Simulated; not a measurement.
# Te2Ag2, a composed functional: a self-consistent calculation at fixed positions

Program: an electronic-structure code (development build), plane waves with its own PAW datasets. The cell is a known structure type with other elements put in, at an estimated volume. It was generated, and needn't be a real material.

## Input

Lengths are in Å, energies in eV and positions fractional. Keys for the starting density, mixing and convergence are left out.

```yaml
crystal:
  lattice:
    - [2.166234, 3.752024, 0.0]
    - [-2.166234, 3.752024, 0.0]
    - [0.0, 0.0, 6.976587]
  atoms:
    - { symbol: Te, position: [0.33333, 0.33334, 0.25] }
    - { symbol: Te, position: [0.66667, 0.66666, 0.75] }
    - { symbol: Ag, position: [0.0, 0.0, 0.0] }
    - { symbol: Ag, position: [0.0, 0.0, 0.5] }
kpoints:
  mp_grid: { grid: [5, 5, 3], shift: [0.0, 0.0, 0.0] }
magnetization:
  spin_polarized: false
scf:
  occupations: { method: gaussian, width: 0.1528 }
  lower_state_search: "off"
hamiltonian:
  pseudopotentials: { kind: paw }
  xc:
    exchange: { pbe: { weight: 1.0, kappa: 0.53, mu: 0.1213 } }
    correlation: { pbe: { weight: 1.0, beta: 0.0742 } }
basis:
  ecutwfc: 420
```

## Result

- Free energy: -28779.0268 eV per cell, -7194.7567 eV per atom (its zero depends on the PAW datasets)
- Energy extrapolated to zero smearing: -28779.0072 eV per cell
- Valence electrons: 70
- k-points at the start of the run: 10
- Spin: not polarised

Electrons near each atom are the smooth valence density's integral over a sphere (radii in Å: Te 1.40, Ag 1.40). The spheres may overlap, only waves up to 11 Å⁻¹ are summed, and the values aren't ionic charges.

| Atom | Electrons |
|---|---|
| Te 1 | 13.92 |
| Te 2 | 13.92 |
| Ag 3 | 17.87 |
| Ag 4 | 17.87 |

Long-wave Fourier components of the smooth valence density, as the integral over the cell of the density times exp(-iG·r), in electrons:

| h k l | d, Å | Re | Im |
|---|---|---|---|
| 1 0 0 | 3.752 | 17.8 | 0.00 |
| 0 1 0 | 3.752 | 17.8 | 0.00 |
| 1 1 0 | 3.752 | 17.8 | 0.00 |
| 0 0 2 | 3.488 | 6.73 | 0.00 |
| 1 0 1 | 3.304 | -17.5 | 0.00 |
| 1 0 -1 | 3.304 | 17.5 | 0.00 |
| 0 1 1 | 3.304 | -17.5 | 0.00 |
| 0 1 -1 | 3.304 | 17.5 | 0.00 |
| 1 1 1 | 3.304 | 17.5 | 0.00 |
| 1 1 -1 | 3.304 | -17.5 | 0.00 |
| 0 1 2 | 2.555 | 30.0 | 0.00 |
| 0 1 -2 | 2.555 | 30.0 | 0.00 |
| 1 0 2 | 2.555 | 30.0 | 0.00 |
| 1 0 -2 | 2.555 | 30.0 | 0.00 |

This state isn't known to be the ground state.
